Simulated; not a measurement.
# Fe2Ti2O6, PBE: a self-consistent calculation at fixed positions

Program: an electronic-structure code (development build), plane waves with its own PAW datasets. The cell matches entry 9000910 of the Crystallography Open Database, at 0.977 times its volume per atom.

## Input

Lengths are in Å, energies in eV and positions fractional. Keys for the starting density, mixing and convergence are left out.

```yaml
crystal:
  lattice:
    - [2.55084485, 1.47273433, 4.7052301]
    - [-2.55084485, 1.47273433, 4.7052301]
    - [0.0, -2.94545874, 4.7052301]
  atoms:
    - { symbol: Fe, position: [0.35732, 0.35732, 0.35732], spin: 1.45 }
    - { symbol: Fe, position: [0.64268, 0.64268, 0.64268], spin: -1.45 }
    - { symbol: Ti, position: [0.14748, 0.14748, 0.14748], spin: 4.59 }
    - { symbol: Ti, position: [0.85252, 0.85252, 0.85252], spin: 4.59 }
    - { symbol: O, position: [0.56342, 0.95099, 0.21984], spin: 0.6 }
    - { symbol: O, position: [0.21984, 0.56342, 0.95099], spin: 0.6 }
    - { symbol: O, position: [0.95099, 0.21984, 0.56342], spin: 0.6 }
    - { symbol: O, position: [0.43658, 0.04901, 0.78016], spin: 0.6 }
    - { symbol: O, position: [0.78016, 0.43658, 0.04901], spin: 0.6 }
    - { symbol: O, position: [0.04901, 0.78016, 0.43658], spin: 0.6 }
kpoints:
  mp_grid: { grid: [4, 4, 4], shift: [0.0, 0.0, 0.0] }
magnetization:
  spin_polarized: true
scf:
  occupations: { method: fermi_dirac }
hamiltonian:
  pseudopotentials: { kind: paw }
  xc: pbe
basis:
  ecutwfc: 420
```

## Result

- Free energy: -17372.0808 eV per cell, -1737.2081 eV per atom (its zero depends on the PAW datasets)
- Valence electrons: 92
- Spin: collinear
- Total spin moment of the cell: about -8.0 μB

Electrons near each atom are the smooth valence density's integral over a sphere (radii in Å: Fe 1.40, Ti 1.40, O 0.95). The spheres may overlap, only waves up to 11 Å⁻¹ are summed, and the values aren't ionic charges. The spin moments are the program's own, from other spheres that don't overlap.

| Atom | Electrons | Spin moment, μB |
|---|---|---|
| Fe 1 | 15.37 | -3.37 |
| Fe 2 | 15.37 | -3.37 |
| Ti 3 | 12.05 | -0.03 |
| Ti 4 | 12.05 | -0.03 |
| O 5 | 5.74 | -0.09 |
| O 6 | 5.74 | -0.09 |
| O 7 | 5.74 | -0.09 |
| O 8 | 5.74 | -0.09 |
| O 9 | 5.74 | -0.09 |
| O 10 | 5.74 | -0.09 |

Long-wave Fourier components of the smooth valence density, as its integral over the cell times exp(-iG·r), in electrons:

| h k l | d, Å | Re | Im |
|---|---|---|---|
| 1 1 1 | 4.705 | 3.68 | 0.00 |
| 1 0 0 | 4.216 | -3.36 | 0.00 |
| 0 0 1 | 4.216 | -3.36 | 0.00 |
| 0 1 0 | 4.216 | -3.36 | 0.00 |
| 1 0 1 | 3.745 | -13.3 | 0.00 |
| 1 1 0 | 3.745 | -13.3 | 0.00 |
| 0 1 1 | 3.745 | -13.3 | 0.00 |
| 2 1 1 | 2.757 | -28.5 | 0.00 |
| 1 1 2 | 2.757 | -28.5 | 0.00 |
| 1 2 1 | 2.757 | -28.5 | 0.00 |
| 0 1 -1 | 2.551 | 21.6 | 0.00 |
| 1 0 -1 | 2.551 | 21.6 | 0.00 |
| 1 -1 0 | 2.551 | 21.6 | 0.00 |
| 2 1 2 | 2.379 | 2.32 | 0.00 |

This state isn't known to be the ground state.
